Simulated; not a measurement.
# VO3Ba, HSE06: a self-consistent calculation at fixed positions

Program: an electronic-structure code (development build), plane waves with its own PAW datasets. The cell is a known structure type with other elements put in, at an estimated volume. It was generated, and needn't be a real material.

## Input

Lengths are in Å, energies in eV and positions fractional. Keys for the starting density, mixing and convergence are left out.

```yaml
crystal:
  lattice:
    - [4.086943, 0.0, 0.0]
    - [0.0, 4.086943, 0.0]
    - [0.0, 0.0, 4.086943]
  atoms:
    - { symbol: V, position: [0.5, 0.5, 0.5], spin: 2.0 }
    - { symbol: O, position: [0.5, 0.5, 0.0] }
    - { symbol: O, position: [0.0, 0.5, 0.5] }
    - { symbol: O, position: [0.5, 0.0, 0.5] }
    - { symbol: Ba, position: [0.0, 0.0, 0.0] }
kpoints:
  mp_grid: { grid: [5, 5, 5], shift: [0, 0, 0] }
magnetization:
  spin_polarized: true
scf:
  occupations: { method: gaussian, width: 0.0292 }
hamiltonian:
  pseudopotentials: { kind: paw }
  xc: hse06
basis:
  ecutwfc: 420
```

## Result

- Free energy: -10572.6834 eV per cell, -2114.5367 eV per atom (its zero depends on the PAW datasets)
- Energy extrapolated to zero smearing: -10572.6834 eV per cell
- Valence electrons: 41
- k-points at the start of the run: 10
- Spin: collinear
- Total spin moment of the cell: about 1.0 μB

Electrons near each atom are the smooth valence density's integral over a sphere (radii in Å: V 1.40, O 0.95, Ba 1.40). The spheres may overlap, only waves up to 11 Å⁻¹ are summed, and the values aren't ionic charges. The spin moments are the program's own, from other spheres that don't overlap.

| Atom | Electrons | Spin moment, μB |
|---|---|---|
| V 1 | 12.37 | 0.88 |
| O 2 | 5.67 | -0.02 |
| O 3 | 5.67 | -0.02 |
| O 4 | 5.67 | -0.02 |
| Ba 5 | 7.38 | 0.00 |

Long-wave Fourier components of the smooth valence density, as its integral over the cell times exp(-iG·r), in electrons:

| h k l | d, Å | Re | Im |
|---|---|---|---|
| 0 0 1 | 4.087 | -9.52 | 0.00 |
| 0 1 0 | 4.087 | -9.52 | 0.00 |
| 1 0 0 | 4.087 | -9.52 | 0.00 |
| 0 1 1 | 2.890 | 6.66 | 0.00 |
| 0 1 -1 | 2.890 | 6.56 | 0.00 |
| 1 0 1 | 2.890 | 6.56 | 0.00 |
| 1 0 -1 | 2.890 | 6.66 | 0.00 |
| 1 1 0 | 2.890 | 6.66 | 0.00 |
| 1 -1 0 | 2.890 | 6.56 | 0.00 |
| 1 1 1 | 2.360 | 6.36 | 0.00 |
| 1 1 -1 | 2.360 | 6.36 | 0.00 |
| 1 -1 1 | 2.360 | 6.45 | 0.00 |
| 1 -1 -1 | 2.360 | 6.36 | 0.00 |
| 0 0 2 | 2.043 | 16.1 | 0.00 |

This state isn't known to be the ground state. A hybrid can settle in a wrong state on a partly filled d or f shell, so these values are doubtful.
